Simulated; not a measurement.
# Tb2Sb2, PBE: a self-consistent calculation at fixed positions

Program: an electronic-structure code (development build), plane waves with its own PAW datasets. The cell matches entry 9008738 of the Crystallography Open Database, at 0.998 times its volume per atom.

## Input

Lengths are in Å, energies in eV and positions fractional. Keys for the starting density, mixing and convergence are left out.

```yaml
crystal:
  lattice:
    - [3.08831501, 3.08831501, 6.17663002]
    - [6.17663002, 3.08831501, 3.08831501]
    - [3.08831501, 6.17663002, 3.08831501]
  atoms:
    - { symbol: Tb, position: [0.0, 0.0, 0.0], spin: 6.0 }
    - { symbol: Tb, position: [0.5, 0.5, 0.5], spin: -6.0 }
    - { symbol: Sb, position: [0.25, 0.25, 0.25] }
    - { symbol: Sb, position: [0.75, 0.75, 0.75] }
kpoints:
  mp_grid: { grid: [5, 5, 5], shift: [0.0, 0.0, 0.0] }
magnetization:
  spin_polarized: true
scf:
  occupations: { method: fermi_dirac }
hamiltonian:
  pseudopotentials: { kind: paw }
  xc: pbe
basis:
  ecutwfc: 420
```

## Result

- Free energy: -32860.9957 eV per cell, -8215.2489 eV per atom (its zero depends on the PAW datasets)
- Energy extrapolated to zero smearing: -32860.8472 eV per cell
- Valence electrons: 68
- k-points at the start of the run: 19
- Spin: collinear
- Total spin moment of the cell: about 0.0 μB

Electrons near each atom are the smooth valence density's integral over a sphere (radii in Å: Tb 1.40, Sb 1.40). The spheres may overlap, only waves up to 11 Å⁻¹ are summed, and the values aren't ionic charges. The spin moments are the program's own, from other spheres that don't overlap.

| Atom | Electrons | Spin moment, μB |
|---|---|---|
| Tb 1 | 16.73 | 5.86 |
| Tb 2 | 16.73 | -5.86 |
| Sb 3 | 13.32 | 0.00 |
| Sb 4 | 13.32 | 0.00 |

Long-wave Fourier components of the smooth valence density, as its integral over the cell times exp(-iG·r), in electrons:

| h k l | d, Å | Re | Im |
|---|---|---|---|
| 2 2 2 | 3.566 | 5.52 | 0.00 |
| 1 1 0 | 3.566 | 5.52 | 0.00 |
| 0 1 1 | 3.566 | 5.52 | 0.00 |
| 1 0 1 | 3.566 | 5.52 | 0.00 |
| 1 1 2 | 3.088 | 41.7 | 0.00 |
| 1 2 1 | 3.088 | 41.7 | 0.00 |
| 2 1 1 | 3.088 | 41.7 | 0.00 |
| 0 1 -1 | 2.184 | 30.0 | 0.00 |
| 2 3 3 | 2.184 | 30.0 | 0.00 |
| 3 2 3 | 2.184 | 30.0 | 0.00 |
| 1 0 -1 | 2.184 | 30.0 | 0.00 |
| 1 -1 0 | 2.184 | 30.0 | 0.00 |
| 3 3 2 | 2.184 | 30.0 | 0.00 |
| 0 0 2 | 1.862 | 3.29 | 0.00 |

This state isn't known to be the ground state. An open f shell has many self-consistent states, and a run often ends in a higher one.
